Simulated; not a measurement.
# K2PtO2, r2SCAN: a self-consistent calculation at fixed positions

Program: an electronic-structure code (development build), plane waves with its own PAW datasets. The cell is a known structure type with other elements put in, at an estimated volume. It was generated, and needn't be a real material.

## Input

Lengths are in Å, energies in eV and positions fractional. Keys for the starting density, mixing and convergence are left out.

```yaml
crystal:
  lattice:
    - [0.0, 3.994641, 0.0]
    - [3.994641, 0.0, 0.0]
    - [1.99732, 1.99732, -6.487148]
  atoms:
    - { symbol: K, position: [0.6574, 0.6574, 0.6852] }
    - { symbol: K, position: [0.3426, 0.3426, 0.3148] }
    - { symbol: Pt, position: [0.0, 0.0, 0.0] }
    - { symbol: O, position: [0.8686, 0.8686, 0.2628] }
    - { symbol: O, position: [0.1314, 0.1314, 0.7372] }
kpoints:
  mp_grid: { grid: [5, 5, 3], shift: [0.0, 0.0, 0.5] }
magnetization:
  spin_polarized: false
scf:
  occupations: { method: fermi_dirac }
  lower_state_search: "off"
hamiltonian:
  pseudopotentials: { kind: paw }
  xc: r2scan
basis:
  ecutwfc: 500
```

## Result

- Free energy: -16758.1865 eV per cell, -3351.6373 eV per atom (its zero depends on the PAW datasets)
- Energy extrapolated to zero smearing: -16758.0677 eV per cell
- Valence electrons: 48
- k-points at the start of the run: 24
- Spin: not polarised

Electrons near each atom are the smooth valence density's integral over a sphere (radii in Å: K 1.40, Pt 1.40, O 0.95). The spheres may overlap, only waves up to 11 Å⁻¹ are summed, and the values aren't ionic charges.

| Atom | Electrons |
|---|---|
| K 1 | 7.86 |
| K 2 | 7.86 |
| Pt 3 | 18.21 |
| O 4 | 5.83 |
| O 5 | 5.83 |

Long-wave Fourier components of the smooth valence density, as its integral over the cell times exp(-iG·r), in electrons:

| h k l | d, Å | Re | Im |
|---|---|---|---|
| 0 0 1 | 6.487 | 9.07 | 0.00 |
| 0 1 0 | 3.818 | 13.1 | 0.00 |
| 1 0 0 | 3.818 | 13.1 | 0.00 |
| 0 1 1 | 3.818 | 13.1 | 0.00 |
| 1 0 1 | 3.818 | 13.1 | 0.00 |
| 0 0 2 | 3.244 | -5.02 | 0.00 |
| 0 1 -1 | 2.934 | 13.3 | 0.00 |
| 1 0 -1 | 2.934 | 13.3 | 0.00 |
| 0 1 2 | 2.934 | 13.3 | 0.00 |
| 1 0 2 | 2.934 | 13.3 | 0.00 |
| 1 1 1 | 2.825 | 28.2 | 0.00 |
| 1 -1 0 | 2.825 | 28.2 | 0.00 |
| 1 1 0 | 2.590 | 4.93 | 0.00 |
| 1 1 2 | 2.590 | 4.93 | 0.00 |

This state isn't known to be the ground state.
